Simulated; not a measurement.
# Zr4Re7Se, a composed functional: a self-consistent calculation at fixed positions

Program: an electronic-structure code (development build), plane waves with its own PAW datasets. The cell is a crystal's, with a point defect. It was generated, and needn't be a real material.

## Input

Lengths are in Å, energies in eV and positions fractional. Keys for the starting density, mixing and convergence are left out.

```yaml
crystal:
  lattice:
    - [5.422897, 0.01357, 0.002899]
    - [-2.699696, 4.685482, -0.026342]
    - [0.004735, -0.046948, 8.78246]
  atoms:
    - { symbol: Zr, position: [0.342725, 0.676317, 0.062409] }
    - { symbol: Zr, position: [0.662101, 0.326634, 0.555249] }
    - { symbol: Zr, position: [0.324022, 0.640587, 0.438348] }
    - { symbol: Zr, position: [0.68413, 0.354374, 0.934807] }
    - { symbol: Re, position: [0.824935, 0.676123, 0.258362] }
    - { symbol: Re, position: [0.169074, 0.818144, 0.752776] }
    - { symbol: Re, position: [0.341328, 0.158461, 0.255556] }
    - { symbol: Re, position: [0.181337, 0.325942, 0.746485] }
    - { symbol: Re, position: [0.815271, 0.160684, 0.246795] }
    - { symbol: Re, position: [0.653106, 0.821105, 0.753961] }
    - { symbol: Re, position: [2.5e-05, 0.978322, 0.995463] }
    - { symbol: Se, position: [0.006823, 0.010644, 0.50544] }
kpoints:
  mp_grid: { grid: [4, 4, 2], shift: [0.5, 0.0, 0.0] }
magnetization:
  spin_polarized: false
scf:
  occupations: { method: cold, width: 0.0173 }
  lower_state_search: "off"
hamiltonian:
  pseudopotentials: { kind: paw }
  xc: { exchange: r2scan, correlation: pbe }
basis:
  ecutwfc: 500
```

## Result

- Free energy: -98408.2268 eV per cell, -8200.6856 eV per atom (its zero depends on the PAW datasets)
- Energy extrapolated to zero smearing: -98408.2266 eV per cell
- Valence electrons: 169
- k-points at the start of the run: 16
- Spin: not polarised

Electrons near each atom are the smooth valence density's integral over a sphere (radii in Å: Zr 1.40, Re 1.40, Se 1.40). The spheres may overlap, only waves up to 11 Å⁻¹ are summed, and the values aren't ionic charges.

| Atom | Electrons |
|---|---|
| Zr 1 | 9.85 |
| Zr 2 | 9.91 |
| Zr 3 | 9.91 |
| Zr 4 | 9.86 |
| Re 5 | 13.69 |
| Re 6 | 13.72 |
| Re 7 | 13.68 |
| Re 8 | 13.73 |
| Re 9 | 13.68 |
| Re 10 | 13.70 |
| Re 11 | 13.69 |
| Se 12 | 15.34 |

Long-wave Fourier components of the smooth valence density, as its integral over the cell times exp(-iG·r), in electrons:

| h k l | d, Å | Re | Im |
|---|---|---|---|
| 0 0 1 | 8.782 | -2.10 | 0.70 |
| 1 0 0 | 4.705 | 15.5 | -0.17 |
| 0 1 0 | 4.692 | 17.7 | 2.13 |
| 1 -1 0 | 4.685 | 19.3 | -1.33 |
| 0 0 2 | 4.391 | -18.9 | 2.42 |
| 0 1 -1 | 4.157 | 7.50 | 6.14 |
| 1 0 -1 | 4.155 | -12.2 | 0.26 |
| 1 -1 1 | 4.144 | -11.4 | 0.16 |
| 1 0 1 | 4.140 | 8.66 | 2.95 |
| 1 -1 -1 | 4.123 | 5.14 | -2.67 |
| 0 1 1 | 4.120 | -9.59 | 2.54 |
| 0 1 -2 | 3.223 | 2.39 | 0.90 |
| 1 0 -2 | 3.217 | 6.74 | -0.35 |
| 1 -1 2 | 3.214 | 5.27 | 0.23 |

This state isn't known to be the ground state.
